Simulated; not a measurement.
# MnO3Ca, r2SCAN: a self-consistent calculation at fixed positions

Program: an electronic-structure code (development build), plane waves with its own PAW datasets. The cell is a known structure type with other elements put in, at an estimated volume. It was generated, and needn't be a real material.

## Input

Lengths are in Å, energies in eV and positions fractional. Keys for the starting density, mixing and convergence are left out.

```yaml
crystal:
  lattice:
    - [3.77453965, 0.0, 0.0]
    - [0.0, 3.77453965, 0.0]
    - [0.0, 0.0, 3.77453965]
  atoms:
    - { symbol: Mn, position: [0.0, 0.0, 0.0], spin: 3.0 }
    - { symbol: O, position: [0.5, 0.0, 0.0] }
    - { symbol: O, position: [0.0, 0.5, 0.0] }
    - { symbol: O, position: [0.0, 0.0, 0.5] }
    - { symbol: Ca, position: [0.5, 0.5, 0.5] }
kpoints:
  mp_grid: { grid: [5, 5, 5], shift: [0.0, 0.0, 0.0] }
magnetization:
  spin_polarized: true
scf:
  occupations: { method: fermi_dirac }
hamiltonian:
  pseudopotentials: { kind: paw }
  xc: r2scan
basis:
  ecutwfc: 500
```

## Result

- Free energy: -7436.3138 eV per cell, -1487.2628 eV per atom (its zero depends on the PAW datasets)
- Energy extrapolated to zero smearing: -7436.2997 eV per cell
- Valence electrons: 43
- k-points at the start of the run: 10
- Spin: collinear
- Total spin moment of the cell: about 3.1 μB

Electrons near each atom are the smooth valence density's integral over a sphere (radii in Å: Mn 1.40, O 0.95, Ca 1.40). The spheres may overlap, only waves up to 11 Å⁻¹ are summed, and the values aren't ionic charges. The spin moments are the program's own, from other spheres that don't overlap.

| Atom | Electrons | Spin moment, μB |
|---|---|---|
| Mn 1 | 15.90 | 2.47 |
| O 2 | 5.76 | 0.09 |
| O 3 | 5.76 | 0.09 |
| O 4 | 5.76 | 0.09 |
| Ca 5 | 8.37 | 0.01 |

Long-wave Fourier components of the smooth valence density, as its integral over the cell times exp(-iG·r), in electrons:

| h k l | d, Å | Re | Im |
|---|---|---|---|
| 0 0 1 | 3.775 | 9.86 | 0.00 |
| 0 1 0 | 3.775 | 9.86 | 0.00 |
| 1 0 0 | 3.775 | 9.86 | 0.00 |
| 0 1 1 | 2.669 | 10.3 | 0.00 |
| 0 1 -1 | 2.669 | 10.3 | 0.00 |
| 1 0 1 | 2.669 | 10.3 | 0.00 |
| 1 0 -1 | 2.669 | 10.3 | 0.00 |
| 1 1 0 | 2.669 | 10.3 | 0.00 |
| 1 -1 0 | 2.669 | 10.3 | 0.00 |
| 1 1 1 | 2.179 | -6.17 | 0.00 |
| 1 1 -1 | 2.179 | -6.17 | 0.00 |
| 1 -1 1 | 2.179 | -6.17 | 0.00 |
| 1 -1 -1 | 2.179 | -6.17 | 0.00 |
| 0 0 2 | 1.887 | 18.6 | 0.00 |

This state isn't known to be the ground state.
